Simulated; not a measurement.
# Bi2Na2F12, a composed functional: a self-consistent calculation at fixed positions

Program: an electronic-structure code (development build), plane waves with its own PAW datasets. The cell is a slab in vacuum. It was generated, and needn't be a real material.

## Input

Lengths are in Å, energies in eV and positions fractional. Keys for the starting density, mixing and convergence are left out.

```yaml
crystal:
  lattice:
    - [6.02877, 0.0, 0.0]
    - [-2.732261, -4.857462, 0.0]
    - [0.0, 0.0, 25.3231241]
  atoms:
    - { symbol: Bi, position: [0.858489, 0.307806, 0.4497523] }
    - { symbol: Bi, position: [0.548538, 0.650775, 0.62802584] }
    - { symbol: Na, position: [0.403613, 0.519129, 0.3536571] }
    - { symbol: Na, position: [0.181064, 0.908809, 0.52973352] }
    - { symbol: F, position: [0.206946, 0.862322, 0.33566159] }
    - { symbol: F, position: [0.950873, 0.195574, 0.51565478] }
    - { symbol: F, position: [0.04856, 0.666696, 0.43863911] }
    - { symbol: F, position: [0.799109, 0.065904, 0.6261346] }
    - { symbol: F, position: [0.11245, 0.21553, 0.4163165] }
    - { symbol: F, position: [0.859615, 0.563979, 0.59354556] }
    - { symbol: F, position: [0.653022, 0.284111, 0.37129451] }
    - { symbol: F, position: [0.433439, 0.685471, 0.55321326] }
    - { symbol: F, position: [0.598675, 0.896093, 0.45120187] }
    - { symbol: F, position: [0.377036, 0.25381, 0.62779382] }
    - { symbol: F, position: [0.559223, 0.351449, 0.49205194] }
    - { symbol: F, position: [0.338762, 0.73199, 0.66433841] }
kpoints:
  mp_grid: { grid: [4, 4, 1], shift: [0.5, 0.5, 0.0] }
magnetization:
  spin_polarized: false
scf:
  occupations: { method: fermi_dirac }
  lower_state_search: "off"
hamiltonian:
  pseudopotentials: { kind: paw }
  xc: { exchange: r2scan, correlation: pbesol }
efield:
  axis: 3
  dipole_correction: true
basis:
  ecutwfc: 500
```

## Result

- Free energy: -37562.8079 eV per cell, -2347.6755 eV per atom (its zero depends on the PAW datasets)
- Energy extrapolated to zero smearing: -37562.6852 eV per cell
- Valence electrons: 132
- k-points at the start of the run: 8
- Spin: not polarised

Electrons near each atom are the smooth valence density's integral over a sphere (radii in Å: Bi 1.40, Na 1.40, F 0.96). The spheres may overlap, only waves up to 11 Å⁻¹ are summed, and the values aren't ionic charges.

| Atom | Electrons |
|---|---|
| Bi 1 | 13.35 |
| Bi 2 | 13.32 |
| Na 3 | 8.09 |
| Na 4 | 8.11 |
| F 5 | 6.52 |
| F 6 | 6.75 |
| F 7 | 6.85 |
| F 8 | 6.67 |
| F 9 | 6.73 |
| F 10 | 6.62 |
| F 11 | 6.64 |
| F 12 | 6.72 |
| F 13 | 6.70 |
| F 14 | 6.74 |
| F 15 | 6.66 |
| F 16 | 6.85 |

Long-wave Fourier components of the smooth valence density, as its integral over the cell times exp(-iG·r), in electrons:

| h k l | d, Å | Re | Im |
|---|---|---|---|
| 0 0 1 | 25.323 | -106 | 3.78 |
| 0 0 2 | 12.662 | 45.4 | -4.03 |
| 0 0 3 | 8.441 | 9.22 | -0.76 |
| 0 0 4 | 6.331 | -28.5 | 9.09 |
| 1 0 0 | 5.255 | -10.8 | 0.35 |
| 1 0 1 | 5.145 | 0.24 | -14.1 |
| 1 0 -1 | 5.145 | 7.51 | 5.70 |
| 0 0 5 | 5.065 | 13.3 | -16.9 |
| 1 -1 0 | 4.989 | -7.83 | 9.39 |
| 1 -1 1 | 4.894 | -1.04 | 1.15 |
| 1 -1 -1 | 4.894 | 16.2 | -15.4 |
| 0 1 0 | 4.857 | -10.2 | -0.07 |
| 1 0 2 | 4.853 | 14.0 | 24.9 |
| 1 0 -2 | 4.853 | 7.92 | -3.56 |

This state isn't known to be the ground state.
